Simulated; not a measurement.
# CdCrF6, PBE: a self-consistent calculation at fixed positions

Program: an electronic-structure code (development build), plane waves with its own PAW datasets. The cell is disordered. It was generated, and needn't be a real material.

## Input

Lengths are in Å, energies in eV and positions fractional. Keys for the starting density, mixing and convergence are left out.

```yaml
crystal:
  lattice:
    - [4.361751, -0.816088, 0.677483]
    - [-0.549613, 5.712015, 0.533112]
    - [-0.674823, -0.153575, 4.346361]
  atoms:
    - { symbol: Cd, position: [0.419312, 0.214716, 0.481196] }
    - { symbol: Cr, position: [0.545113, 0.632927, 0.937289] }
    - { symbol: F, position: [0.747949, 0.199749, 0.979328] }
    - { symbol: F, position: [0.032899, 0.782392, 0.614241] }
    - { symbol: F, position: [0.99526, 0.420757, 0.656149] }
    - { symbol: F, position: [0.858406, 0.947821, 0.284758] }
    - { symbol: F, position: [0.220337, 0.955018, 0.020794] }
    - { symbol: F, position: [0.408505, 0.776452, 0.417575] }
kpoints:
  mp_grid: { grid: [4, 3, 4], shift: [0.0, 0.0, 0.5] }
magnetization:
  spin_polarized: false
scf:
  occupations: { method: fermi_dirac }
  lower_state_search: "off"
hamiltonian:
  pseudopotentials: { kind: paw }
  xc: pbe
basis:
  ecutwfc: 420
```

## Result

- Free energy: -16466.6176 eV per cell, -2058.3272 eV per atom (its zero depends on the PAW datasets)
- Energy extrapolated to zero smearing: -16466.3494 eV per cell
- Valence electrons: 76
- k-points at the start of the run: 24
- Spin: not polarised

Electrons near each atom are the smooth valence density's integral over a sphere (radii in Å: Cd 1.40, Cr 1.40, F 0.96). The spheres may overlap, only waves up to 11 Å⁻¹ are summed, and the values aren't ionic charges.

| Atom | Electrons |
|---|---|
| Cd 1 | 18.28 |
| Cr 2 | 12.31 |
| F 3 | 6.52 |
| F 4 | 6.52 |
| F 5 | 6.55 |
| F 6 | 6.49 |
| F 7 | 6.55 |
| F 8 | 6.56 |

Long-wave Fourier components of the smooth valence density, as its integral over the cell times exp(-iG·r), in electrons:

| h k l | d, Å | Re | Im |
|---|---|---|---|
| 0 1 0 | 5.551 | 7.01 | -0.69 |
| 0 0 1 | 4.388 | -8.34 | 2.49 |
| 1 0 0 | 4.334 | -12.5 | -4.27 |
| 1 -1 0 | 3.951 | 2.55 | -9.15 |
| 0 1 1 | 3.577 | -2.41 | -3.73 |
| 0 1 -1 | 3.322 | -1.54 | 21.1 |
| 1 0 1 | 3.124 | 0.67 | 16.4 |
| 1 1 0 | 3.053 | 4.20 | 0.93 |
| 1 0 -1 | 3.045 | 0.53 | 6.51 |
| 1 -1 -1 | 2.981 | 0.68 | 16.5 |
| 1 -1 1 | 2.893 | 4.64 | 7.12 |
| 0 2 0 | 2.775 | -14.9 | -3.18 |
| 1 -2 0 | 2.674 | 11.9 | -16.5 |
| 1 1 1 | 2.579 | 21.5 | -20.0 |

This state isn't known to be the ground state.
